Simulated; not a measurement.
# F6KRb2Bi, RPBE: a self-consistent calculation at fixed positions

Program: an electronic-structure code (development build), plane waves with its own PAW datasets. The cell is strained, with displaced atoms. It was generated, and needn't be a real material.

## Input

Lengths are in Å, energies in eV and positions fractional. Keys for the starting density, mixing and convergence are left out.

```yaml
crystal:
  lattice:
    - [0.000865, 4.760783, 4.718893]
    - [4.771748, -0.022484, 4.742241]
    - [4.833573, 4.845956, -0.084309]
  atoms:
    - { symbol: F, position: [0.760955, 0.264352, 0.231964] }
    - { symbol: F, position: [0.241027, 0.762427, 0.232043] }
    - { symbol: F, position: [0.239701, 0.767525, 0.76025] }
    - { symbol: F, position: [0.769089, 0.218256, 0.775051] }
    - { symbol: F, position: [0.238999, 0.237555, 0.765134] }
    - { symbol: F, position: [0.766862, 0.757994, 0.231031] }
    - { symbol: K, position: [0.51346, 0.50563, 0.504764] }
    - { symbol: Rb, position: [0.24976, 0.256775, 0.246307] }
    - { symbol: Rb, position: [0.764522, 0.74254, 0.7536] }
    - { symbol: Bi, position: [0.985104, 0.009579, 0.022865] }
kpoints:
  mp_grid: { grid: [4, 3, 3], shift: [0.0, 0.0, 0.0] }
magnetization:
  spin_polarized: false
scf:
  occupations: { method: fermi_dirac, width: 0.0518 }
  lower_state_search: "off"
hamiltonian:
  pseudopotentials: { kind: paw }
  xc: rpbe
basis:
  ecutwfc: 420
```

## Result

- Free energy: -25374.6324 eV per cell, -2537.4632 eV per atom (its zero depends on the PAW datasets)
- Energy extrapolated to zero smearing: -25374.6324 eV per cell
- Valence electrons: 84
- k-points at the start of the run: 19
- Spin: not polarised

Electrons near each atom are the smooth valence density's integral over a sphere (radii in Å: F 0.96, K 1.40, Rb 1.40, Bi 1.40). The spheres may overlap, only waves up to 11 Å⁻¹ are summed, and the values aren't ionic charges.

| Atom | Electrons |
|---|---|
| F 1 | 6.70 |
| F 2 | 6.69 |
| F 3 | 6.67 |
| F 4 | 6.70 |
| F 5 | 6.68 |
| F 6 | 6.70 |
| K 7 | 7.93 |
| Rb 8 | 7.43 |
| Rb 9 | 7.43 |
| Bi 10 | 12.61 |

Long-wave Fourier components of the smooth valence density, as its integral over the cell times exp(-iG·r), in electrons:

| h k l | d, Å | Re | Im |
|---|---|---|---|
| 0 0 1 | 5.627 | 9.13 | -1.39 |
| 0 1 0 | 5.532 | 6.66 | -0.30 |
| 1 1 1 | 5.497 | 6.25 | -0.19 |
| 1 0 0 | 5.496 | 8.27 | 1.53 |
| 1 0 1 | 4.813 | 18.8 | 0.13 |
| 0 1 1 | 4.802 | 18.2 | -0.85 |
| 1 1 0 | 4.771 | 18.4 | -0.82 |
| 0 1 -1 | 3.427 | 12.9 | -1.71 |
| 1 1 2 | 3.421 | 12.3 | -2.61 |
| 1 0 -1 | 3.406 | 12.4 | 1.89 |
| 1 -1 0 | 3.378 | 12.4 | 0.14 |
| 1 2 1 | 3.364 | 12.1 | -0.27 |
| 2 1 1 | 3.352 | 12.1 | -2.80 |
| 1 0 2 | 2.931 | 0.60 | -0.38 |

This state isn't known to be the ground state.
